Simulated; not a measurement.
# Cd3Nb, a composed functional: a self-consistent calculation at fixed positions

Program: an electronic-structure code (development build), plane waves with its own PAW datasets. The cell is a slab in vacuum. It was generated, and needn't be a real material.

## Input

Lengths are in Å, energies in eV and positions fractional. Keys for the starting density, mixing and convergence are left out.

```yaml
crystal:
  lattice:
    - [4.213111, 0.0, 0.0]
    - [-0.013067, -4.210506, 0.0]
    - [0.0, 0.0, 19.35846635]
  atoms:
    - { symbol: Cd, position: [0.437133, 0.573648, 0.43908437] }
    - { symbol: Cd, position: [0.969869, 0.482787, 0.56091563] }
    - { symbol: Cd, position: [0.504153, 0.006988, 0.53012918] }
    - { symbol: Nb, position: [0.999252, 0.953893, 0.44858645] }
kpoints:
  mp_grid: { grid: [4, 4, 1], shift: [0.5, 0.0, 0.0] }
magnetization:
  spin_polarized: false
scf:
  occupations: { method: fermi_dirac, width: 0.0129 }
  lower_state_search: "off"
hamiltonian:
  pseudopotentials: { kind: paw }
  xc: { exchange: { pbe: 0.27, b88: 0.73 }, correlation: pbe }
efield:
  axis: 3
  dipole_correction: true
basis:
  ecutwfc: 420
```

## Result

- Free energy: -29362.9598 eV per cell, -7340.7400 eV per atom (its zero depends on the PAW datasets)
- Energy extrapolated to zero smearing: -29362.9578 eV per cell
- Valence electrons: 73
- k-points at the start of the run: 8
- Spin: not polarised

Electrons near each atom are the smooth valence density's integral over a sphere (radii in Å: Cd 1.40, Nb 1.40). The spheres may overlap, only waves up to 11 Å⁻¹ are summed, and the values aren't ionic charges.

| Atom | Electrons |
|---|---|
| Cd 1 | 19.04 |
| Cd 2 | 18.73 |
| Cd 3 | 19.05 |
| Nb 4 | 11.34 |

Long-wave Fourier components of the smooth valence density, as the integral over the cell of the density times exp(-iG·r), in electrons:

| h k l | d, Å | Re | Im |
|---|---|---|---|
| 0 0 1 | 19.358 | -68.2 | -0.35 |
| 0 0 2 | 9.679 | 55.1 | 0.24 |
| 0 0 3 | 6.453 | -36.6 | 0.59 |
| 0 0 4 | 4.840 | 16.5 | -2.09 |
| 1 0 0 | 4.213 | -6.09 | -2.73 |
| 0 1 0 | 4.210 | -5.60 | 7.37 |
| 1 0 1 | 4.117 | 2.80 | 8.08 |
| 1 0 -1 | 4.117 | 9.79 | -3.10 |
| 0 1 1 | 4.114 | 8.36 | -6.95 |
| 0 1 -1 | 4.114 | -0.10 | -6.62 |
| 0 0 5 | 3.872 | 1.59 | 3.96 |
| 1 0 2 | 3.863 | -0.51 | -11.5 |
| 1 0 -2 | 3.863 | -13.1 | 7.92 |
| 0 1 2 | 3.861 | -7.79 | 5.21 |

This state isn't known to be the ground state.
